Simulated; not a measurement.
# O2, a composed functional: a self-consistent calculation at fixed positions

Program: an electronic-structure code (development build), plane waves with its own PAW datasets. The system is an isolated atom, molecule or cluster in a periodic box.

## Input

Lengths are in Å, energies in eV and positions fractional. Keys for the starting density, mixing and convergence are left out.

```yaml
crystal:
  lattice:
    - [10.323267, 0.0, 0.0]
    - [0.0, 11.752675, 0.0]
    - [0.0, 0.0, 10.033204]
  atoms:
    - { symbol: O, position: [0.788582, 0.413424, 0.212034] }
    - { symbol: O, position: [0.766152, 0.539147, 0.207685] }
kpoints:
  mp_grid: { grid: [1, 1, 1], shift: [0.0, 0.0, 0.0] }
magnetization:
  spin_polarized: false
scf:
  occupations: { method: gaussian, width: 0.2023 }
  lower_state_search: "off"
hamiltonian:
  pseudopotentials: { kind: paw }
  xc: { exchange: pbe, correlation: pbe }
basis:
  ecutwfc: 420
```

## Result

- Free energy: -1127.5342 eV per cell, -563.7671 eV per atom (its zero depends on the PAW datasets)
- Energy extrapolated to zero smearing: -1127.4201 eV per cell
- Valence electrons: 12
- k-points at the start of the run: 1
- Spin: not polarised

Electrons near each atom are the smooth valence density's integral over a sphere (radii in Å: O 0.95). The spheres may overlap, only waves up to 11 Å⁻¹ are summed, and the values aren't ionic charges.

| Atom | Electrons |
|---|---|
| O 1 | 5.27 |
| O 2 | 5.27 |

Long-wave Fourier components of the smooth valence density, as its integral over the cell times exp(-iG·r), in electrons:

| h k l | d, Å | Re | Im |
|---|---|---|---|
| 0 1 0 | 11.753 | -10.7 | -1.60 |
| 1 0 0 | 10.323 | 1.98 | 11.4 |
| 0 0 1 | 10.033 | 2.89 | -11.2 |
| 1 1 0 | 7.756 | -0.25 | -10.7 |
| 1 -1 0 | 7.756 | -3.19 | -9.61 |
| 0 1 1 | 7.631 | -4.10 | 9.66 |
| 0 1 -1 | 7.631 | -1.07 | -10.3 |
| 1 0 1 | 7.195 | 11.1 | 0.90 |
| 1 0 -1 | 7.195 | -10.2 | 4.61 |
| 1 1 1 | 6.136 | -10.1 | -2.37 |
| 1 1 -1 | 6.136 | 9.93 | -2.80 |
| 1 -1 1 | 6.136 | -9.69 | 0.67 |
| 1 -1 -1 | 6.136 | 8.27 | -5.34 |
| 0 2 0 | 5.876 | 7.32 | 2.25 |

This state isn't known to be the ground state.
